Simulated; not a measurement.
# CH4, PBE: a self-consistent calculation at fixed positions

Program: an electronic-structure code (development build), plane waves with its own PAW datasets. The system is an isolated atom, molecule or cluster in a periodic box.

## Input

Lengths are in Å, energies in eV and positions fractional. Keys for the starting density, mixing and convergence are left out.

```yaml
crystal:
  lattice:
    - [12.841983, 0.0, 0.0]
    - [0.0, 13.062552, 0.0]
    - [0.0, 0.0, 13.01769]
  atoms:
    - { symbol: C, position: [0.503461492, 0.504220399, 0.503722258] }
    - { symbol: H, position: [0.442545272, 0.492223696, 0.563427996] }
    - { symbol: H, position: [0.557454728, 0.564927365, 0.541114507] }
    - { symbol: H, position: [0.545383451, 0.435072635, 0.490465696] }
    - { symbol: H, position: [0.46083929, 0.539517619, 0.436572004] }
kpoints:
  mp_grid: { grid: [1, 1, 1], shift: [0.0, 0.0, 0.0] }
magnetization:
  spin_polarized: false
scf:
  occupations: { method: fixed }
  lower_state_search: "off"
hamiltonian:
  pseudopotentials: { kind: paw }
  xc: pbe
basis:
  ecutwfc: 420
```

## Result

- Free energy: -315.5578 eV per cell, -63.1116 eV per atom (its zero depends on the PAW datasets)
- Valence electrons: 8
- k-points at the start of the run: 1
- Spin: not polarised

Electrons near each atom are the smooth valence density's integral over a sphere (radii in Å: C 1.06, H 0.66). The spheres may overlap, only waves up to 11 Å⁻¹ are summed, and the values aren't ionic charges.

| Atom | Electrons |
|---|---|
| C 1 | 4.49 |
| H 2 | 0.85 |
| H 3 | 0.79 |
| H 4 | 0.90 |
| H 5 | 0.82 |

Long-wave Fourier components of the smooth valence density, as its integral over the cell times exp(-iG·r), in electrons:

| h k l | d, Å | Re | Im |
|---|---|---|---|
| 0 1 0 | 13.063 | -7.61 | 0.29 |
| 0 0 1 | 13.018 | -7.61 | 0.28 |
| 1 0 0 | 12.842 | -7.60 | 0.12 |
| 0 1 1 | 9.221 | 7.22 | -0.53 |
| 0 1 -1 | 9.221 | 7.25 | 0.00 |
| 1 1 0 | 9.158 | 7.23 | -0.36 |
| 1 -1 0 | 9.158 | 7.23 | 0.19 |
| 1 0 1 | 9.142 | 7.20 | -0.40 |
| 1 0 -1 | 9.142 | 7.26 | 0.10 |
| 1 1 1 | 7.490 | -6.86 | 0.53 |
| 1 1 -1 | 7.490 | -6.91 | 0.18 |
| 1 -1 1 | 7.490 | -6.87 | 0.16 |
| 1 -1 -1 | 7.490 | -6.89 | -0.43 |
| 0 2 0 | 6.531 | 6.55 | -0.53 |

This state isn't known to be the ground state.
